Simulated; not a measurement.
# Zn6H2, PBE: a self-consistent calculation at fixed positions

Program: an electronic-structure code (development build), plane waves with its own PAW datasets. The cell is a known structure type with other elements put in, then strained and with its atoms displaced. It was generated, and needn't be a real material.

## Input

Lengths are in Å, energies in eV and positions fractional. Keys for the starting density, mixing and convergence are left out.

```yaml
crystal:
  lattice:
    - [2.500422, 4.330291, 0.00283]
    - [-2.503019, 4.33179, 0.000416]
    - [0.001942, 0.001508, 4.024506]
  atoms:
    - { symbol: Zn, position: [0.801023, 0.751569, 0.256449] }
    - { symbol: Zn, position: [0.167636, 0.629146, 0.837431] }
    - { symbol: Zn, position: [0.409037, 0.79353, 0.271637] }
    - { symbol: Zn, position: [0.107891, 0.164745, 0.795842] }
    - { symbol: Zn, position: [0.818892, 0.306985, 0.218687] }
    - { symbol: Zn, position: [0.622894, 0.198899, 0.798294] }
    - { symbol: H, position: [0.344603, 0.321825, 0.252033] }
    - { symbol: H, position: [0.603897, 0.72033, 0.710168] }
kpoints:
  mp_grid: { grid: [4, 4, 5], shift: [0.0, 0.0, 0.0] }
magnetization:
  spin_polarized: false
scf:
  occupations: { method: methfessel_paxton, width: 0.1061 }
  lower_state_search: "off"
hamiltonian:
  pseudopotentials: { kind: paw }
  xc: pbe
basis:
  ecutwfc: 420
```

## Result

- Free energy: -19937.7222 eV per cell, -2492.2153 eV per atom (its zero depends on the PAW datasets)
- Energy extrapolated to zero smearing: -19937.7222 eV per cell
- Valence electrons: 74
- k-points at the start of the run: 42
- Spin: not polarised

Electrons near each atom are the smooth valence density's integral over a sphere (radii in Å: Zn 1.40, H 0.66). The spheres may overlap, only waves up to 11 Å⁻¹ are summed, and the values aren't ionic charges.

| Atom | Electrons |
|---|---|
| Zn 1 | 12.14 |
| Zn 2 | 11.65 |
| Zn 3 | 12.09 |
| Zn 4 | 11.79 |
| Zn 5 | 12.09 |
| Zn 6 | 11.73 |
| H 7 | 0.52 |
| H 8 | 0.55 |

Long-wave Fourier components of the smooth valence density, as its integral over the cell times exp(-iG·r), in electrons:

| h k l | d, Å | Re | Im |
|---|---|---|---|
| 0 1 0 | 4.334 | 0.12 | -0.51 |
| 1 0 0 | 4.332 | 3.37 | 4.97 |
| 1 1 0 | 4.331 | 5.51 | -4.78 |
| 0 0 1 | 4.024 | 10.7 | -1.99 |
| 1 0 1 | 2.950 | 19.5 | 3.03 |
| 0 1 -1 | 2.950 | -18.6 | -6.76 |
| 1 1 1 | 2.949 | -12.7 | 8.20 |
| 0 1 1 | 2.948 | 14.9 | -1.95 |
| 1 1 -1 | 2.947 | 19.3 | -0.21 |
| 1 0 -1 | 2.946 | -11.7 | -6.66 |
| 1 -1 0 | 2.502 | -11.9 | 4.58 |
| 1 2 0 | 2.502 | -6.92 | -17.4 |
| 2 1 0 | 2.500 | -7.27 | -4.38 |
| 0 2 0 | 2.167 | -27.3 | -8.44 |

This state isn't known to be the ground state.
